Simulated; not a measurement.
# B8Ge4Ca2, a composed functional: a self-consistent calculation at fixed positions

Program: an electronic-structure code (development build), plane waves with its own PAW datasets. The cell is a known structure type with other elements put in, at an estimated volume, with no exact symmetry. It was generated, and needn't be a real material.

## Input

Lengths are in Å, energies in eV and positions fractional. Keys for the starting density, mixing and convergence are left out.

```yaml
crystal:
  lattice:
    - [5.45242569, -0.02185409, -0.01746274]
    - [-0.01480069, 3.7048317, 0.00770682]
    - [-1.38567341, 0.01963621, 6.78374172]
  atoms:
    - { symbol: B, position: [0.642242, 0.244846, 0.083685] }
    - { symbol: B, position: [0.345244, 0.72818, 0.917398] }
    - { symbol: B, position: [0.132111, 0.264542, 0.048053] }
    - { symbol: B, position: [0.879641, 0.737778, 0.93291] }
    - { symbol: Ge, position: [0.334072, 0.237921, 0.907494] }
    - { symbol: Ge, position: [0.646577, 0.72605, 0.115153] }
    - { symbol: Ca, position: [0.753692, 0.235462, 0.42794] }
    - { symbol: Ca, position: [0.266581, 0.754773, 0.569344] }
    - { symbol: B, position: [0.558091, 0.258625, 0.702253] }
    - { symbol: B, position: [0.471429, 0.751577, 0.309047] }
    - { symbol: B, position: [0.040557, 0.218413, 0.697599] }
    - { symbol: B, position: [0.953383, 0.743477, 0.295131] }
    - { symbol: Ge, position: [0.844648, 0.261196, 0.868398] }
    - { symbol: Ge, position: [0.157142, 0.719457, 0.119528] }
kpoints:
  mp_grid: { grid: [4, 5, 3], shift: [0.0, 0.5, 0.0] }
magnetization:
  spin_polarized: false
scf:
  occupations: { method: fermi_dirac }
  lower_state_search: "off"
hamiltonian:
  pseudopotentials: { kind: paw }
  xc: { exchange: { rpbe: 0.64, rpw86: 0.36 }, correlation: pbe }
basis:
  ecutwfc: 420
```

## Result

- Free energy: -22113.0793 eV per cell, -1579.5057 eV per atom (its zero depends on the PAW datasets)
- Energy extrapolated to zero smearing: -22112.9986 eV per cell
- Valence electrons: 100
- k-points at the start of the run: 31
- Spin: not polarised

Electrons near each atom are the smooth valence density's integral over a sphere (radii in Å: B 1.15, Ge 1.40, Ca 1.40). The spheres may overlap, only waves up to 11 Å⁻¹ are summed, and the values aren't ionic charges.

| Atom | Electrons |
|---|---|
| B 1 | 3.69 |
| B 2 | 3.78 |
| B 3 | 4.27 |
| B 4 | 3.67 |
| Ge 5 | 15.47 |
| Ge 6 | 15.21 |
| Ca 7 | 9.19 |
| Ca 8 | 9.10 |
| B 9 | 3.14 |
| B 10 | 3.19 |
| B 11 | 3.31 |
| B 12 | 3.29 |
| Ge 13 | 15.32 |
| Ge 14 | 15.25 |

Long-wave Fourier components of the smooth valence density, as its integral over the cell times exp(-iG·r), in electrons:

| h k l | d, Å | Re | Im |
|---|---|---|---|
| 0 0 1 | 6.779 | 28.5 | -0.62 |
| 1 0 0 | 5.338 | -0.13 | -0.61 |
| 1 0 -1 | 4.682 | -5.00 | -4.23 |
| 1 0 1 | 3.833 | 4.74 | -0.56 |
| 0 1 0 | 3.705 | -3.11 | -0.23 |
| 0 0 2 | 3.390 | 12.2 | -0.31 |
| 0 1 1 | 3.257 | 20.9 | 1.44 |
| 0 1 -1 | 3.245 | -28.0 | -2.94 |
| 1 0 -2 | 3.168 | 6.74 | -6.53 |
| 1 -1 0 | 3.054 | -12.5 | 1.40 |
| 1 1 0 | 3.034 | 11.0 | -2.15 |
| 1 -1 -1 | 2.918 | 10.6 | -0.47 |
| 1 1 -1 | 2.893 | -15.0 | -1.11 |
| 2 0 -1 | 2.676 | 18.7 | -0.57 |

This state isn't known to be the ground state.
